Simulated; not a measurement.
# Ba2Cd2Sb2F2, a composed functional: a self-consistent calculation at fixed positions

Program: an electronic-structure code (development build), plane waves with its own PAW datasets. The cell is strained, with displaced atoms. It was generated, and needn't be a real material.

## Input

Lengths are in Å, energies in eV and positions fractional. Keys for the starting density, mixing and convergence are left out.

```yaml
crystal:
  lattice:
    - [4.718179, -0.048215, -0.13235]
    - [-0.048215, 4.53087, -0.073302]
    - [-0.28151, -0.155913, 10.013443]
  atoms:
    - { symbol: Ba, position: [0.257482, 0.303849, 0.326144] }
    - { symbol: Ba, position: [0.744044, 0.763401, 0.638001] }
    - { symbol: Cd, position: [0.297367, 0.777092, 0.961796] }
    - { symbol: Cd, position: [0.776295, 0.207291, 0.996595] }
    - { symbol: Sb, position: [0.308172, 0.242078, 0.820058] }
    - { symbol: Sb, position: [0.758562, 0.762868, 0.201275] }
    - { symbol: F, position: [0.250071, 0.731061, 0.491789] }
    - { symbol: F, position: [0.690302, 0.237146, 0.4869] }
kpoints:
  mp_grid: { grid: [4, 4, 2], shift: [0.0, 0.5, 0.0] }
magnetization:
  spin_polarized: false
scf:
  occupations: { method: methfessel_paxton, width: 0.0116 }
  lower_state_search: "off"
hamiltonian:
  pseudopotentials: { kind: paw }
  xc: { exchange: r2scan, correlation: pbe }
basis:
  ecutwfc: 500
```

## Result

- Free energy: -43089.6344 eV per cell, -5386.2043 eV per atom (its zero depends on the PAW datasets)
- Energy extrapolated to zero smearing: -43089.6344 eV per cell
- Valence electrons: 104
- k-points at the start of the run: 16
- Spin: not polarised

Electrons near each atom are the smooth valence density's integral over a sphere (radii in Å: Ba 1.40, Cd 1.40, Sb 1.40, F 0.96). The spheres may overlap, only waves up to 11 Å⁻¹ are summed, and the values aren't ionic charges.

| Atom | Electrons |
|---|---|
| Ba 1 | 7.36 |
| Ba 2 | 7.31 |
| Cd 3 | 18.78 |
| Cd 4 | 18.69 |
| Sb 5 | 13.30 |
| Sb 6 | 13.15 |
| F 7 | 6.74 |
| F 8 | 6.73 |

Long-wave Fourier components of the smooth valence density, as its integral over the cell times exp(-iG·r), in electrons:

| h k l | d, Å | Re | Im |
|---|---|---|---|
| 0 0 1 | 9.998 | 24.5 | 2.14 |
| 0 0 2 | 4.999 | 22.5 | 11.6 |
| 1 0 0 | 4.712 | -8.67 | 0.79 |
| 0 1 0 | 4.528 | 7.00 | 0.58 |
| 1 0 -1 | 4.358 | -15.8 | 4.42 |
| 0 1 -1 | 4.176 | -0.44 | -4.93 |
| 1 0 1 | 4.172 | 13.8 | -5.68 |
| 0 1 1 | 4.075 | 16.6 | -0.27 |
| 1 0 -2 | 3.530 | -28.3 | 6.57 |
| 0 1 -2 | 3.412 | -9.41 | -1.16 |
| 1 0 2 | 3.336 | 23.7 | -4.06 |
| 0 0 3 | 3.333 | 4.01 | 14.2 |
| 0 1 2 | 3.303 | 19.9 | -1.62 |
| 1 -1 0 | 3.302 | -12.3 | 4.80 |

This state isn't known to be the ground state.
